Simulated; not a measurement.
# SnF2N2H4, PBE: a self-consistent calculation at fixed positions

Program: an electronic-structure code (development build), plane waves with its own PAW datasets. The cell is a slab in vacuum. It was generated, and needn't be a real material.

## Input

Lengths are in Å, energies in eV and positions fractional. Keys for the starting density, mixing and convergence are left out.

```yaml
crystal:
  lattice:
    - [3.243096, 0.0, 0.0]
    - [-1.605926, 5.364224, 0.0]
    - [0.0, 0.0, 21.00312923]
  atoms:
    - { symbol: Sn, position: [0.120132, 0.187459, 0.53863013] }
    - { symbol: F, position: [0.938352, 0.849578, 0.47821043] }
    - { symbol: F, position: [0.280265, 0.472075, 0.5952984] }
    - { symbol: "N", position: [0.652252, 0.314542, 0.48036324] }
    - { symbol: "N", position: [0.532133, 0.008978, 0.591956] }
    - { symbol: H, position: [0.627944, 0.253566, 0.43637691] }
    - { symbol: H, position: [0.390692, 0.793219, 0.4047016] }
    - { symbol: H, position: [0.769684, 0.539351, 0.48238997] }
    - { symbol: H, position: [0.424132, 0.82094, 0.58917641] }
kpoints:
  mp_grid: { grid: [6, 4, 1], shift: [0.0, 0.5, 0.0] }
magnetization:
  spin_polarized: false
scf:
  occupations: { method: fermi_dirac, width: 0.0369 }
  lower_state_search: "off"
hamiltonian:
  pseudopotentials: { kind: paw }
  xc: pbe
efield:
  axis: 3
  dipole_correction: true
  amplitude: -0.259
basis:
  ecutwfc: 420
```

## Result

- Free energy: -8468.6457 eV per cell, -940.9606 eV per atom (its zero depends on the PAW datasets)
- Energy extrapolated to zero smearing: -8468.6232 eV per cell
- Valence electrons: 42
- k-points at the start of the run: 12
- Spin: not polarised

Electrons near each atom are the smooth valence density's integral over a sphere (radii in Å: Sn 1.40, F 0.96, N 1.02, H 0.66). The spheres may overlap, only waves up to 11 Å⁻¹ are summed, and the values aren't ionic charges.

| Atom | Electrons |
|---|---|
| Sn 1 | 12.61 |
| F 2 | 6.62 |
| F 3 | 6.72 |
| N 4 | 5.24 |
| N 5 | 4.88 |
| H 6 | 1.02 |
| H 7 | 0.39 |
| H 8 | 0.67 |
| H 9 | 0.96 |

Long-wave Fourier components of the smooth valence density, as its integral over the cell times exp(-iG·r), in electrons:

| h k l | d, Å | Re | Im |
|---|---|---|---|
| 0 0 1 | 21.003 | -38.6 | 7.96 |
| 0 0 2 | 10.502 | 29.7 | -13.1 |
| 0 0 3 | 7.001 | -18.2 | 13.9 |
| 0 1 0 | 5.364 | 4.16 | -9.68 |
| 0 0 4 | 5.251 | 7.64 | -10.3 |
| 0 1 1 | 5.197 | -0.99 | 8.87 |
| 0 1 -1 | 5.197 | -7.58 | 9.58 |
| 0 1 2 | 4.777 | -1.42 | -7.56 |
| 0 1 -2 | 4.777 | 10.5 | -8.28 |
| 0 1 3 | 4.258 | 2.91 | 6.16 |
| 0 1 -3 | 4.258 | -12.4 | 5.82 |
| 0 0 5 | 4.201 | -0.60 | 4.07 |
| 0 1 4 | 3.752 | -3.71 | -4.93 |
| 0 1 -4 | 3.752 | 12.8 | -2.59 |

This state isn't known to be the ground state.
